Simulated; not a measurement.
# Ca2Ir2O6, PBE with spin-orbit coupling: a self-consistent calculation at fixed positions

Program: an electronic-structure code (development build), plane waves with its own PAW datasets. The cell is strained, with displaced atoms. It was generated, and needn't be a real material.

## Input

Lengths are in Å, energies in eV and positions fractional. Keys for the starting density, mixing and convergence are left out.

```yaml
crystal:
  lattice:
    - [3.103185, -0.000368, -0.025807]
    - [1.552172, -4.620018, 0.103876]
    - [0.060062, 0.172531, -7.029037]
  atoms:
    - { symbol: Ca, position: [0.237297, 0.512598, 0.756576] }
    - { symbol: Ca, position: [0.708341, 0.476518, 0.216304] }
    - { symbol: Ir, position: [0.988268, 0.975442, 0.01188] }
    - { symbol: Ir, position: [0.980623, 0.036945, 0.464681] }
    - { symbol: O, position: [0.956956, 0.169176, 0.757161] }
    - { symbol: O, position: [0.113181, 0.821425, 0.229234] }
    - { symbol: O, position: [0.632426, 0.72704, 0.923397] }
    - { symbol: O, position: [0.342406, 0.261709, 0.416429] }
    - { symbol: O, position: [0.382732, 0.265678, 0.07641] }
    - { symbol: O, position: [0.579435, 0.69542, 0.567647] }
kpoints:
  mp_grid: { grid: [6, 4, 3], shift: [0.5, 0.0, 0.0] }
magnetization:
  noncollinear: true
  spin_orbit: true
scf:
  occupations: { method: cold, width: 0.0141 }
hamiltonian:
  pseudopotentials: { kind: paw_fr }
  xc: pbe
basis:
  ecutwfc: 420
```

## Result

- Free energy: -30968.9011 eV per cell, -3096.8901 eV per atom (its zero depends on the PAW datasets)
- Energy extrapolated to zero smearing: -30968.9011 eV per cell
- Valence electrons: 90
- k-points at the start of the run: 36
- Spin: spinor wavefunctions, with every site's spin moment under 0.01 μB

Electrons near each atom are the smooth valence density's integral over a sphere (radii in Å: Ca 1.40, Ir 1.40, O 0.95). The spheres may overlap, only waves up to 11 Å⁻¹ are summed, and the values aren't ionic charges.

| Atom | Electrons |
|---|---|
| Ca 1 | 9.17 |
| Ca 2 | 9.44 |
| Ir 3 | 17.03 |
| Ir 4 | 16.54 |
| O 5 | 5.72 |
| O 6 | 6.05 |
| O 7 | 5.80 |
| O 8 | 5.83 |
| O 9 | 5.83 |
| O 10 | 5.61 |

Long-wave Fourier components of the smooth valence density, as its integral over the cell times exp(-iG·r), in electrons:

| h k l | d, Å | Re | Im |
|---|---|---|---|
| 0 0 1 | 7.022 | 3.46 | -4.61 |
| 0 1 0 | 4.616 | 12.1 | -1.70 |
| 0 1 -1 | 3.948 | 2.24 | 8.60 |
| 0 1 1 | 3.772 | -2.31 | 0.65 |
| 0 0 2 | 3.511 | 10.4 | 0.75 |
| 1 1 0 | 2.942 | 18.7 | -1.41 |
| 1 0 0 | 2.940 | 13.2 | -1.21 |
| 0 1 -2 | 2.864 | 20.2 | -4.25 |
| 1 0 1 | 2.744 | 2.03 | 1.29 |
| 0 1 2 | 2.730 | 22.7 | 4.82 |
| 1 1 1 | 2.713 | 0.66 | -0.26 |
| 1 1 -1 | 2.713 | -0.74 | 8.20 |
| 1 0 -1 | 2.682 | -0.65 | 1.79 |
| 0 0 3 | 2.341 | -3.83 | -7.54 |

This state isn't known to be the ground state.
